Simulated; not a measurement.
# Ti2ErP2, a composed functional: a self-consistent calculation at fixed positions

Program: an electronic-structure code (development build), plane waves with its own PAW datasets. The cell is a known structure type with other elements put in, at an estimated volume. It was generated, and needn't be a real material.

## Input

Lengths are in Å, energies in eV and positions fractional. Keys for the starting density, mixing and convergence are left out.

```yaml
crystal:
  lattice:
    - [0.0, 4.01164987, 0.0]
    - [4.01164987, 0.0, 0.0]
    - [2.00582443, 2.00582443, -4.85269285]
  atoms:
    - { symbol: Ti, position: [0.75, 0.25, 0.5] }
    - { symbol: Ti, position: [0.25, 0.75, 0.5] }
    - { symbol: Er, position: [0.0, 0.0, 0.0] }
    - { symbol: P, position: [0.376, 0.376, 0.248] }
    - { symbol: P, position: [0.624, 0.624, 0.752] }
kpoints:
  mp_grid: { grid: [5, 5, 4], shift: [0.5, 0.5, 0.0] }
magnetization:
  spin_polarized: false
scf:
  occupations: { method: fermi_dirac }
  lower_state_search: "off"
hamiltonian:
  pseudopotentials: { kind: paw }
  xc: { exchange: { rpw86: 0.34, slater: 0.66 }, correlation: pbe }
basis:
  ecutwfc: 420
```

## Result

- Free energy: -18293.1183 eV per cell, -3658.6237 eV per atom (its zero depends on the PAW datasets)
- Energy extrapolated to zero smearing: -18292.8257 eV per cell
- Valence electrons: 56
- k-points at the start of the run: 33
- Spin: not polarised

Electrons near each atom are the smooth valence density's integral over a sphere (radii in Å: Ti 1.40, Er 1.40, P 1.39). The spheres may overlap, only waves up to 11 Å⁻¹ are summed, and the values aren't ionic charges.

| Atom | Electrons |
|---|---|
| Ti 1 | 11.58 |
| Ti 2 | 11.58 |
| Er 3 | 20.09 |
| P 4 | 5.11 |
| P 5 | 5.11 |

Long-wave Fourier components of the smooth valence density, as its integral over the cell times exp(-iG·r), in electrons:

| h k l | d, Å | Re | Im |
|---|---|---|---|
| 0 0 1 | 4.853 | -1.17 | 0.00 |
| 0 1 0 | 3.707 | 12.8 | 0.00 |
| 1 0 0 | 3.707 | 12.8 | 0.00 |
| 0 1 1 | 3.707 | 12.8 | 0.00 |
| 1 0 1 | 3.707 | 12.8 | 0.00 |
| 1 1 1 | 2.837 | 3.16 | 0.00 |
| 1 -1 0 | 2.837 | 3.16 | 0.00 |
| 0 1 2 | 2.518 | 14.4 | 0.00 |
| 1 0 2 | 2.518 | 14.4 | 0.00 |
| 0 1 -1 | 2.518 | 14.4 | 0.00 |
| 1 0 -1 | 2.518 | 14.4 | 0.00 |
| 1 1 0 | 2.449 | 24.6 | 0.00 |
| 1 1 2 | 2.449 | 24.6 | 0.00 |
| 1 -1 1 | 2.449 | 24.6 | 0.00 |

This state isn't known to be the ground state.
